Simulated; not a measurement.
# OZn4As3, PBE: a self-consistent calculation at fixed positions

Program: an electronic-structure code (development build), plane waves with its own PAW datasets. The cell is a known structure type with other elements put in, at an estimated volume. It was generated, and needn't be a real material.

## Input

Lengths are in Å, energies in eV and positions fractional. Keys for the starting density, mixing and convergence are left out.

```yaml
crystal:
  lattice:
    - [1.9903, 3.447294, 0.0]
    - [-1.9903, 3.447294, 0.0]
    - [0.0, -2.298196, 10.457337]
  atoms:
    - { symbol: O, position: [0.5, 0.5, 0.5] }
    - { symbol: Zn, position: [0.09206, 0.09206, 0.27618] }
    - { symbol: Zn, position: [0.90794, 0.90794, 0.72382] }
    - { symbol: Zn, position: [0.3006, 0.3006, 0.9018] }
    - { symbol: Zn, position: [0.6994, 0.6994, 0.0982] }
    - { symbol: As, position: [0.22599, 0.22599, 0.67797] }
    - { symbol: As, position: [0.77401, 0.77401, 0.32203] }
    - { symbol: As, position: [0.0, 0.0, 0.0] }
kpoints:
  mp_grid: { grid: [5, 5, 2], shift: [0.0, 0.0, 0.5] }
magnetization:
  spin_polarized: false
scf:
  occupations: { method: fermi_dirac }
  lower_state_search: "off"
hamiltonian:
  pseudopotentials: { kind: paw }
  xc: pbe
basis:
  ecutwfc: 420
```

## Result

- Free energy: -28407.0532 eV per cell, -3550.8817 eV per atom (its zero depends on the PAW datasets)
- Energy extrapolated to zero smearing: -28406.9428 eV per cell
- Valence electrons: 99
- k-points at the start of the run: 15
- Spin: not polarised

Electrons near each atom are the smooth valence density's integral over a sphere (radii in Å: O 0.95, Zn 1.40, As 1.40). The spheres may overlap, only waves up to 11 Å⁻¹ are summed, and the values aren't ionic charges.

| Atom | Electrons |
|---|---|
| O 1 | 5.25 |
| Zn 2 | 11.47 |
| Zn 3 | 11.47 |
| Zn 4 | 11.45 |
| Zn 5 | 11.45 |
| As 6 | 14.12 |
| As 7 | 14.12 |
| As 8 | 14.34 |

Long-wave Fourier components of the smooth valence density, as its integral over the cell times exp(-iG·r), in electrons:

| h k l | d, Å | Re | Im |
|---|---|---|---|
| 0 0 1 | 10.457 | 10.9 | 0.00 |
| 0 0 2 | 5.229 | -10.4 | 0.00 |
| 0 0 3 | 3.486 | 31.1 | 0.00 |
| 0 1 0 | 3.427 | 18.8 | 0.00 |
| 1 1 -1 | 3.427 | 18.8 | 0.00 |
| 1 0 0 | 3.427 | 18.8 | 0.00 |
| 0 1 -1 | 3.367 | -12.2 | 0.00 |
| 1 1 0 | 3.367 | -12.2 | 0.00 |
| 1 0 -1 | 3.367 | -12.2 | 0.00 |
| 0 1 1 | 3.156 | 25.5 | 0.00 |
| 1 1 -2 | 3.156 | 25.5 | 0.00 |
| 1 0 1 | 3.156 | 25.5 | 0.00 |
| 0 1 -2 | 3.021 | -13.8 | 0.00 |
| 1 1 1 | 3.021 | -13.8 | 0.00 |

This state isn't known to be the ground state.
